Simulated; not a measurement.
# Ho2Te2, PBE: a self-consistent calculation at fixed positions

Program: an electronic-structure code (development build), plane waves with its own PAW datasets. The cell matches entry 9008649 of the Crystallography Open Database, at 0.964 times its volume per atom.

## Input

Lengths are in Å, energies in eV and positions fractional. Keys for the starting density, mixing and convergence are left out.

```yaml
crystal:
  lattice:
    - [2.98735045, 2.98735045, 5.9747009]
    - [5.9747009, 2.98735045, 2.98735045]
    - [2.98735045, 5.9747009, 2.98735045]
  atoms:
    - { symbol: Ho, position: [0.0, 0.0, 0.0], spin: 4.0 }
    - { symbol: Ho, position: [0.5, 0.5, 0.5], spin: -4.0 }
    - { symbol: Te, position: [0.25, 0.25, 0.25] }
    - { symbol: Te, position: [0.75, 0.75, 0.75] }
kpoints:
  mp_grid: { grid: [5, 5, 5], shift: [0.0, 0.0, 0.0] }
magnetization:
  spin_polarized: true
scf:
  occupations: { method: fermi_dirac }
hamiltonian:
  pseudopotentials: { kind: paw }
  xc: pbe
basis:
  ecutwfc: 420
```

## Result

- Free energy: -36604.3146 eV per cell, -9151.0786 eV per atom (its zero depends on the PAW datasets)
- Energy extrapolated to zero smearing: -36604.2059 eV per cell
- Valence electrons: 74
- k-points at the start of the run: 19
- Spin: collinear
- Total spin moment of the cell: about 0.0 μB

Electrons near each atom are the smooth valence density's integral over a sphere (radii in Å: Ho 1.40, Te 1.40). The spheres may overlap, only waves up to 11 Å⁻¹ are summed, and the values aren't ionic charges. The spin moments are the program's own, from other spheres that don't overlap.

| Atom | Electrons | Spin moment, μB |
|---|---|---|
| Ho 1 | 19.03 | 3.38 |
| Ho 2 | 19.03 | -3.38 |
| Te 3 | 14.37 | 0.00 |
| Te 4 | 14.37 | 0.00 |

Long-wave Fourier components of the smooth valence density, as its integral over the cell times exp(-iG·r), in electrons:

| h k l | d, Å | Re | Im |
|---|---|---|---|
| 2 2 2 | 3.450 | 8.46 | 0.00 |
| 0 1 1 | 3.450 | 8.46 | 0.00 |
| 1 1 0 | 3.450 | 8.46 | 0.00 |
| 1 0 1 | 3.450 | 8.46 | 0.00 |
| 1 2 1 | 2.987 | 45.8 | 0.00 |
| 1 1 2 | 2.987 | 45.8 | 0.00 |
| 2 1 1 | 2.987 | 45.8 | 0.00 |
| 2 3 3 | 2.112 | 32.9 | 0.00 |
| 0 1 -1 | 2.112 | 32.9 | 0.00 |
| 1 -1 0 | 2.112 | 32.9 | 0.00 |
| 1 0 -1 | 2.112 | 32.9 | 0.00 |
| 3 3 2 | 2.112 | 32.9 | 0.00 |
| 3 2 3 | 2.112 | 32.9 | 0.00 |
| 2 3 1 | 1.801 | 6.23 | 0.00 |

This state isn't known to be the ground state. An open f shell has many self-consistent states, and a run often ends in a higher one.
